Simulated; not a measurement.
# Mg3Tl3Ce3, r2SCAN: a self-consistent calculation at fixed positions

Program: an electronic-structure code (development build), plane waves with its own PAW datasets. The cell is strained, with displaced atoms. It was generated, and needn't be a real material.

## Input

Lengths are in Å, energies in eV and positions fractional. Keys for the starting density, mixing and convergence are left out.

```yaml
crystal:
  lattice:
    - [3.944816, 6.828699, -0.035591]
    - [-3.98822, 6.853758, -0.004114]
    - [-0.019264, -0.014029, 4.845459]
  atoms:
    - { symbol: Mg, position: [0.765575, 0.24536, 0.50114] }
    - { symbol: Mg, position: [0.234403, 0.999014, 0.490886] }
    - { symbol: Mg, position: [0.995726, 0.754608, 0.499362] }
    - { symbol: Tl, position: [0.000836, 0.984867, 0.00082] }
    - { symbol: Tl, position: [0.685574, 0.646071, 0.494927] }
    - { symbol: Tl, position: [0.331946, 0.318034, 0.516027] }
    - { symbol: Ce, position: [0.422098, 0.562628, 0.006673] }
    - { symbol: Ce, position: [0.58384, 0.993024, 0.012834] }
    - { symbol: Ce, position: [0.014821, 0.418339, 0.019136] }
kpoints:
  mp_grid: { grid: [3, 3, 4], shift: [0.5, 0.5, 0.0] }
magnetization:
  spin_polarized: false
scf:
  occupations: { method: fermi_dirac }
  lower_state_search: standard
hamiltonian:
  pseudopotentials: { kind: paw }
  xc: r2scan
basis:
  ecutwfc: 500
```

## Result

- Free energy: -59926.3165 eV per cell, -6658.4796 eV per atom (its zero depends on the PAW datasets)
- Energy extrapolated to zero smearing: -59925.8875 eV per cell
- Valence electrons: 105
- k-points at the start of the run: 19
- Spin: not polarised

Electrons near each atom are the smooth valence density's integral over a sphere (radii in Å: Mg 1.40, Tl 1.40, Ce 1.40). The spheres may overlap, only waves up to 11 Å⁻¹ are summed, and the values aren't ionic charges.

| Atom | Electrons |
|---|---|
| Mg 1 | 8.83 |
| Mg 2 | 8.82 |
| Mg 3 | 8.85 |
| Tl 4 | 11.44 |
| Tl 5 | 11.45 |
| Tl 6 | 11.47 |
| Ce 7 | 9.20 |
| Ce 8 | 9.21 |
| Ce 9 | 9.23 |

Long-wave Fourier components of the smooth valence density, as its integral over the cell times exp(-iG·r), in electrons:

| h k l | d, Å | Re | Im |
|---|---|---|---|
| 0 1 0 | 6.882 | 1.58 | -0.81 |
| 1 0 0 | 6.844 | 4.89 | 0.16 |
| 1 1 0 | 6.841 | 1.29 | 1.21 |
| 0 0 1 | 4.845 | -11.7 | -1.77 |
| 1 0 -1 | 3.973 | 1.79 | -0.61 |
| 0 1 1 | 3.969 | 5.31 | 1.10 |
| 1 -1 0 | 3.966 | 13.1 | -6.25 |
| 1 1 -1 | 3.965 | 5.95 | 2.41 |
| 1 2 0 | 3.965 | 10.8 | -0.80 |
| 0 1 -1 | 3.954 | 3.53 | 1.66 |
| 1 1 1 | 3.943 | 3.05 | 3.40 |
| 2 1 0 | 3.943 | 11.8 | 3.61 |
| 1 0 1 | 3.936 | 2.96 | -1.67 |
| 0 2 0 | 3.441 | 5.23 | 1.21 |

This state isn't known to be the ground state.
